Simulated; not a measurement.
# RbNbF3, LDA: a self-consistent calculation at fixed positions

Program: an electronic-structure code (development build), plane waves with its own PAW datasets. The cell is a known structure type with other elements put in, at an estimated volume. It was generated, and needn't be a real material.

## Input

Lengths are in Å, energies in eV and positions fractional. Keys for the starting density, mixing and convergence are left out.

```yaml
crystal:
  lattice:
    - [-4.175134, 0.0, 0.0]
    - [0.0, -3.04306, 3.065536]
    - [0.0, 3.04306, 3.065536]
  atoms:
    - { symbol: Rb, position: [0.0, 0.02736, 0.02736] }
    - { symbol: Nb, position: [0.5, 0.5057, 0.5057] }
    - { symbol: F, position: [0.0, 0.5487, 0.5487] }
    - { symbol: F, position: [0.5, 0.0581, 0.5403] }
    - { symbol: F, position: [0.5, 0.5403, 0.0581] }
kpoints:
  mp_grid: { grid: [4, 4, 4], shift: [0.5, 0.5, 0.5] }
magnetization:
  spin_polarized: false
scf:
  occupations: { method: fermi_dirac, width: 0.0138 }
  lower_state_search: "off"
hamiltonian:
  pseudopotentials: { kind: paw }
  xc: lda
basis:
  ecutwfc: 420
```

## Result

- Free energy: -9996.0720 eV per cell, -1999.2144 eV per atom (its zero depends on the PAW datasets)
- Energy extrapolated to zero smearing: -9996.0672 eV per cell
- Valence electrons: 43
- k-points at the start of the run: 12
- Spin: not polarised

Electrons near each atom are the smooth valence density's integral over a sphere (radii in Å: Rb 1.40, Nb 1.40, F 0.96). The spheres may overlap, only waves up to 11 Å⁻¹ are summed, and the values aren't ionic charges.

| Atom | Electrons |
|---|---|
| Rb 1 | 7.47 |
| Nb 2 | 11.82 |
| F 3 | 6.72 |
| F 4 | 6.74 |
| F 5 | 6.74 |

Long-wave Fourier components of the smooth valence density, as its integral over the cell times exp(-iG·r), in electrons:

| h k l | d, Å | Re | Im |
|---|---|---|---|
| 0 0 1 | 4.319 | -9.53 | 0.55 |
| 0 1 0 | 4.319 | -9.53 | 0.55 |
| 1 0 0 | 4.175 | -9.41 | 0.00 |
| 0 1 1 | 3.066 | 6.51 | 1.31 |
| 0 1 -1 | 3.043 | 5.80 | 0.00 |
| 1 0 1 | 3.002 | 5.93 | 1.27 |
| 1 0 -1 | 3.002 | 5.93 | -1.27 |
| 1 1 0 | 3.002 | 5.93 | 1.27 |
| 1 -1 0 | 3.002 | 5.93 | -1.27 |
| 1 1 1 | 2.471 | 9.27 | -9.04 |
| 1 -1 -1 | 2.471 | 9.27 | 9.04 |
| 1 1 -1 | 2.459 | 11.9 | 0.00 |
| 1 -1 1 | 2.459 | 11.9 | 0.00 |
| 0 0 2 | 2.160 | 16.9 | -8.48 |

This state isn't known to be the ground state.
